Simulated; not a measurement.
# TiS2Li, PBE: a self-consistent calculation at fixed positions

Program: an electronic-structure code (development build), plane waves with its own PAW datasets. The cell is a crystal's, with a point defect. It was generated, and needn't be a real material.

## Input

Lengths are in Å, energies in eV and positions fractional. Keys for the starting density, mixing and convergence are left out.

```yaml
crystal:
  lattice:
    - [1.767589, 2.910511, -0.061494]
    - [-1.709743, 2.877114, 0.014163]
    - [-0.135344, -0.048885, 6.332657]
  atoms:
    - { symbol: Ti, position: [0.986554, 0.026483, 0.994399] }
    - { symbol: S, position: [0.343857, 0.331773, 0.234827] }
    - { symbol: Li, position: [0.673055, 0.619903, 0.735021] }
    - { symbol: S, position: [0.032563, 0.984629, 0.532966] }
kpoints:
  mp_grid: { grid: [6, 6, 3], shift: [0.5, 0.0, 0.5] }
magnetization:
  spin_polarized: false
scf:
  occupations: { method: fermi_dirac }
  lower_state_search: "off"
hamiltonian:
  pseudopotentials: { kind: paw }
  xc: pbe
basis:
  ecutwfc: 420
```

## Result

- Free energy: -4509.2484 eV per cell, -1127.3121 eV per atom (its zero depends on the PAW datasets)
- Energy extrapolated to zero smearing: -4509.1922 eV per cell
- Valence electrons: 27
- k-points at the start of the run: 54
- Spin: not polarised

Electrons near each atom are the smooth valence density's integral over a sphere (radii in Å: Ti 1.40, S 1.32, Li 1.40). The spheres may overlap, only waves up to 11 Å⁻¹ are summed, and the values aren't ionic charges.

| Atom | Electrons |
|---|---|
| Ti 1 | 10.82 |
| S 2 | 5.31 |
| Li 3 | 3.35 |
| S 4 | 5.20 |

Long-wave Fourier components of the smooth valence density, as its integral over the cell times exp(-iG·r), in electrons:

| h k l | d, Å | Re | Im |
|---|---|---|---|
| 0 0 1 | 6.328 | 5.76 | -0.95 |
| 0 0 2 | 3.164 | 5.49 | -1.78 |
| 1 0 0 | 3.004 | 7.43 | -0.42 |
| 0 1 0 | 2.954 | 6.94 | -1.83 |
| 1 1 0 | 2.893 | 7.83 | -0.49 |
| 1 0 -1 | 2.762 | 7.89 | -0.45 |
| 0 1 1 | 2.707 | 1.42 | -1.18 |
| 1 0 1 | 2.668 | 1.37 | 1.59 |
| 0 1 -1 | 2.648 | 7.39 | -1.96 |
| 1 1 -1 | 2.647 | 0.90 | -1.07 |
| 1 1 1 | 2.616 | 7.88 | 1.11 |
| 1 0 -2 | 2.229 | 8.08 | -0.30 |
| 0 1 2 | 2.191 | 8.03 | -0.61 |
| 1 1 -2 | 2.151 | 7.17 | -0.14 |

This state isn't known to be the ground state.
